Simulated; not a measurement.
# Ga4CaBaO8, r2SCAN: a self-consistent calculation at fixed positions

Program: an electronic-structure code (development build), plane waves with its own PAW datasets. The cell is a slab in vacuum. It was generated, and needn't be a real material.

## Input

Lengths are in Å, energies in eV and positions fractional. Keys for the starting density, mixing and convergence are left out.

```yaml
crystal:
  lattice:
    - [5.101483, 0.0, 0.0]
    - [2.491235, -5.884177, 0.0]
    - [0.0, 0.0, 13.068375]
  atoms:
    - { symbol: Ga, position: [0.606504, 0.103607, 0.089582] }
    - { symbol: Ga, position: [0.223706, 0.837265, 0.114021] }
    - { symbol: Ga, position: [0.431984, 0.433583, 0.276874] }
    - { symbol: Ga, position: [0.978299, 0.354113, 0.381931] }
    - { symbol: Ca, position: [0.933192, 0.476298, 0.123225] }
    - { symbol: Ba, position: [0.709873, 0.887582, 0.320524] }
    - { symbol: O, position: [0.971946, 0.087478, 0.088351] }
    - { symbol: O, position: [0.587423, 0.840076, 0.125122] }
    - { symbol: O, position: [0.813765, 0.437618, 0.272605] }
    - { symbol: O, position: [0.348725, 0.329759, 0.381506] }
    - { symbol: O, position: [0.2249, 0.659764, 0.034356] }
    - { symbol: O, position: [0.404346, 0.267799, 0.169654] }
    - { symbol: O, position: [0.992985, 0.097535, 0.411974] }
    - { symbol: O, position: [0.144223, 0.719387, 0.253084] }
kpoints:
  mp_grid: { grid: [4, 3, 1], shift: [0.0, 0.5, 0.0] }
magnetization:
  spin_polarized: false
scf:
  occupations: { method: methfessel_paxton, width: 0.0373 }
  lower_state_search: "off"
hamiltonian:
  pseudopotentials: { kind: paw }
  xc: r2scan
basis:
  ecutwfc: 500
```

## Result

- Free energy: -27497.4032 eV per cell, -1964.1002 eV per atom (its zero depends on the PAW datasets)
- Energy extrapolated to zero smearing: -27497.4032 eV per cell
- Valence electrons: 120
- k-points at the start of the run: 7
- Spin: not polarised

Electrons near each atom are the smooth valence density's integral over a sphere (radii in Å: Ga 1.40, Ca 1.40, Ba 1.40, O 0.95). The spheres may overlap, only waves up to 11 Å⁻¹ are summed, and the values aren't ionic charges.

| Atom | Electrons |
|---|---|
| Ga 1 | 14.07 |
| Ga 2 | 14.81 |
| Ga 3 | 13.91 |
| Ga 4 | 14.15 |
| Ca 5 | 8.63 |
| Ba 6 | 7.51 |
| O 7 | 5.89 |
| O 8 | 5.82 |
| O 9 | 5.93 |
| O 10 | 5.87 |
| O 11 | 5.88 |
| O 12 | 6.04 |
| O 13 | 5.73 |
| O 14 | 5.78 |

Long-wave Fourier components of the smooth valence density, as the integral over the cell of the density times exp(-iG·r), in electrons:

| h k l | d, Å | Re | Im |
|---|---|---|---|
| 0 0 1 | 13.068 | 19.1 | -83.8 |
| 0 0 2 | 6.534 | -11.4 | -14.6 |
| 0 1 0 | 5.884 | -5.09 | -11.1 |
| 0 1 1 | 5.365 | 3.83 | 24.9 |
| 0 1 -1 | 5.365 | 20.5 | 6.94 |
| 1 0 0 | 4.698 | 4.64 | -6.59 |
| 1 1 0 | 4.663 | 5.82 | 9.40 |
| 1 0 1 | 4.421 | -12.1 | -4.19 |
| 1 0 -1 | 4.421 | -5.88 | -4.81 |
| 1 1 1 | 4.392 | 14.3 | 6.92 |
| 1 1 -1 | 4.392 | -0.61 | 10.9 |
| 0 1 2 | 4.372 | 33.4 | -17.1 |
| 0 1 -2 | 4.372 | 1.00 | 17.3 |
| 0 0 3 | 4.356 | 6.05 | -33.6 |

This state isn't known to be the ground state.
